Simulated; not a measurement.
# Mn2In2Ni4, r2SCAN: a self-consistent calculation at fixed positions

Program: an electronic-structure code (development build), plane waves with its own PAW datasets. The cell is strained, with displaced atoms. It was generated, and needn't be a real material.

## Input

Lengths are in Å, energies in eV and positions fractional. Keys for the starting density, mixing and convergence are left out.

```yaml
crystal:
  lattice:
    - [-3.121434, 6.285294, 3.269637]
    - [3.102251, 0.02879, 3.192872]
    - [3.113893, 3.130302, 0.017148]
  atoms:
    - { symbol: Mn, position: [0.23075, 0.762241, 0.497989] }
    - { symbol: Mn, position: [0.741757, 0.260833, 0.520681] }
    - { symbol: In, position: [0.99534, 0.042061, 0.968971] }
    - { symbol: In, position: [0.502395, 0.451948, 0.973166] }
    - { symbol: Ni, position: [0.126191, 0.305624, 0.290312] }
    - { symbol: Ni, position: [0.633896, 0.811308, 0.307452] }
    - { symbol: Ni, position: [0.415808, 0.159715, 0.713786] }
    - { symbol: Ni, position: [0.8821, 0.628861, 0.711982] }
kpoints:
  mp_grid: { grid: [3, 5, 5], shift: [0.0, 0.0, 0.0] }
magnetization:
  spin_polarized: false
scf:
  occupations: { method: fermi_dirac }
  lower_state_search: "off"
hamiltonian:
  pseudopotentials: { kind: paw }
  xc: r2scan
basis:
  ecutwfc: 500
```

## Result

- Free energy: -42407.1058 eV per cell, -5300.8882 eV per atom (its zero depends on the PAW datasets)
- Energy extrapolated to zero smearing: -42406.8069 eV per cell
- Valence electrons: 128
- k-points at the start of the run: 38
- Spin: not polarised

Electrons near each atom are the smooth valence density's integral over a sphere (radii in Å: Mn 1.40, In 1.40, Ni 1.38). The spheres may overlap, only waves up to 11 Å⁻¹ are summed, and the values aren't ionic charges.

| Atom | Electrons |
|---|---|
| Mn 1 | 14.16 |
| Mn 2 | 14.32 |
| In 3 | 11.65 |
| In 4 | 11.66 |
| Ni 5 | 17.58 |
| Ni 6 | 17.59 |
| Ni 7 | 17.61 |
| Ni 8 | 17.54 |

Long-wave Fourier components of the smooth valence density, as its integral over the cell times exp(-iG·r), in electrons:

| h k l | d, Å | Re | Im |
|---|---|---|---|
| 1 0 0 | 7.326 | -0.58 | 4.08 |
| 0 1 0 | 3.819 | -1.60 | -7.08 |
| 0 1 1 | 3.765 | 3.60 | -8.52 |
| 1 0 1 | 3.765 | -3.76 | -4.12 |
| 2 0 0 | 3.663 | 1.66 | -5.63 |
| 1 1 1 | 3.648 | -9.70 | 5.00 |
| 0 0 1 | 3.623 | -21.5 | 5.17 |
| 1 -1 0 | 3.605 | 5.99 | -6.80 |
| 1 1 0 | 3.203 | -15.5 | -2.52 |
| 2 0 1 | 3.129 | -16.6 | 17.4 |
| 1 -1 -1 | 3.113 | -18.9 | 13.0 |
| 2 1 1 | 2.924 | 2.47 | 3.50 |
| 1 0 -1 | 2.897 | 3.95 | 0.89 |
| 2 -1 0 | 2.856 | 0.84 | 6.81 |

This state isn't known to be the ground state.
